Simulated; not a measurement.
# Sr4Y2, revPBE: a self-consistent calculation at fixed positions

Program: an electronic-structure code (development build), plane waves with its own PAW datasets. The cell is a known structure type with other elements put in, at an estimated volume. It was generated, and needn't be a real material.

## Input

Lengths are in Å, energies in eV and positions fractional. Keys for the starting density, mixing and convergence are left out.

```yaml
crystal:
  lattice:
    - [0.0, 5.46495, 5.46495]
    - [5.46495, 0.0, 5.46495]
    - [5.46495, 5.46495, 0.0]
  atoms:
    - { symbol: Sr, position: [0.625, 0.625, 0.625] }
    - { symbol: Sr, position: [0.125, 0.625, 0.625] }
    - { symbol: Sr, position: [0.625, 0.625, 0.125] }
    - { symbol: Sr, position: [0.625, 0.125, 0.625] }
    - { symbol: "Y", position: [0.0, 0.0, 0.0] }
    - { symbol: "Y", position: [0.25, 0.25, 0.25] }
kpoints:
  mp_grid: { grid: [3, 3, 3], shift: [0.0, 0.0, 0.0] }
magnetization:
  spin_polarized: false
scf:
  occupations: { method: gaussian, width: 0.187 }
  lower_state_search: "off"
hamiltonian:
  pseudopotentials: { kind: paw }
  xc: revpbe
basis:
  ecutwfc: 420
```

## Result

- Free energy: -21900.2842 eV per cell, -3650.0474 eV per atom (its zero depends on the PAW datasets)
- Energy extrapolated to zero smearing: -21900.1058 eV per cell
- Valence electrons: 62
- k-points at the start of the run: 4
- Spin: not polarised

Electrons near each atom are the smooth valence density's integral over a sphere (radii in Å: Sr 1.40, Y 1.40). The spheres may overlap, only waves up to 11 Å⁻¹ are summed, and the values aren't ionic charges.

| Atom | Electrons |
|---|---|
| Sr 1 | 7.99 |
| Sr 2 | 7.99 |
| Sr 3 | 7.99 |
| Sr 4 | 7.99 |
| Y 5 | 8.55 |
| Y 6 | 8.55 |

Long-wave Fourier components of the smooth valence density, as its integral over the cell times exp(-iG·r), in electrons:

| h k l | d, Å | Re | Im |
|---|---|---|---|
| 0 0 1 | 6.310 | -2.39 | 2.39 |
| 0 1 0 | 6.310 | -2.39 | 2.39 |
| 1 0 0 | 6.310 | -2.39 | 2.39 |
| 1 1 1 | 6.310 | -2.39 | -2.39 |
| 0 1 -1 | 3.864 | 13.0 | 0.00 |
| 1 0 -1 | 3.864 | 13.0 | 0.00 |
| 1 1 2 | 3.864 | 13.0 | 0.00 |
| 1 2 1 | 3.864 | 13.0 | 0.00 |
| 1 -1 0 | 3.864 | 13.0 | 0.00 |
| 2 1 1 | 3.864 | 13.0 | 0.00 |
| 0 1 2 | 3.296 | 12.7 | 12.7 |
| 0 2 1 | 3.296 | 12.7 | 12.7 |
| 1 0 2 | 3.296 | 12.7 | 12.7 |
| 1 1 -1 | 3.296 | 12.7 | -12.7 |

This state isn't known to be the ground state.
